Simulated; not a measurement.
# ScMgF3, r2SCAN: a self-consistent calculation at fixed positions

Program: an electronic-structure code (development build), plane waves with its own PAW datasets. The cell is a known structure type with other elements put in, at an estimated volume. It was generated, and needn't be a real material.

## Input

Lengths are in Å, energies in eV and positions fractional. Keys for the starting density, mixing and convergence are left out.

```yaml
crystal:
  lattice:
    - [3.680429, 0.0, 0.0]
    - [0.0, 3.680429, 0.0]
    - [0.0, 0.0, 3.680429]
  atoms:
    - { symbol: Sc, position: [0.5, 0.5, 0.5] }
    - { symbol: Mg, position: [0.0, 0.0, 0.0] }
    - { symbol: F, position: [0.5, 0.0, 0.0] }
    - { symbol: F, position: [0.0, 0.5, 0.0] }
    - { symbol: F, position: [0.0, 0.0, 0.5] }
kpoints:
  mp_grid: { grid: [5, 5, 5], shift: [0.5, 0.5, 0.5] }
magnetization:
  spin_polarized: false
scf:
  occupations: { method: fermi_dirac }
  lower_state_search: "off"
hamiltonian:
  pseudopotentials: { kind: paw }
  xc: r2scan
basis:
  ecutwfc: 500
```

## Result

- Free energy: -6499.9282 eV per cell, -1299.9856 eV per atom (its zero depends on the PAW datasets)
- Energy extrapolated to zero smearing: -6499.8736 eV per cell
- Valence electrons: 42
- k-points at the start of the run: 10
- Spin: not polarised

Electrons near each atom are the smooth valence density's integral over a sphere (radii in Å: Sc 1.40, Mg 1.40, F 0.96). The spheres may overlap, only waves up to 11 Å⁻¹ are summed, and the values aren't ionic charges.

| Atom | Electrons |
|---|---|
| Sc 1 | 9.65 |
| Mg 2 | 11.57 |
| F 3 | 6.86 |
| F 4 | 6.86 |
| F 5 | 6.86 |

Long-wave Fourier components of the smooth valence density, as its integral over the cell times exp(-iG·r), in electrons:

| h k l | d, Å | Re | Im |
|---|---|---|---|
| 0 0 1 | 3.680 | 6.15 | 0.00 |
| 0 1 0 | 3.680 | 6.15 | 0.00 |
| 1 0 0 | 3.680 | 6.15 | 0.00 |
| 0 1 1 | 2.603 | 7.31 | 0.00 |
| 0 1 -1 | 2.603 | 7.31 | 0.00 |
| 1 0 1 | 2.603 | 7.31 | 0.00 |
| 1 0 -1 | 2.603 | 7.31 | 0.00 |
| 1 1 0 | 2.603 | 7.31 | 0.00 |
| 1 -1 0 | 2.603 | 7.31 | 0.00 |
| 1 1 1 | 2.125 | -11.3 | 0.00 |
| 1 1 -1 | 2.125 | -11.3 | 0.00 |
| 1 -1 1 | 2.125 | -11.3 | 0.00 |
| 1 -1 -1 | 2.125 | -11.3 | 0.00 |
| 0 0 2 | 1.840 | 20.4 | 0.00 |

This state isn't known to be the ground state.
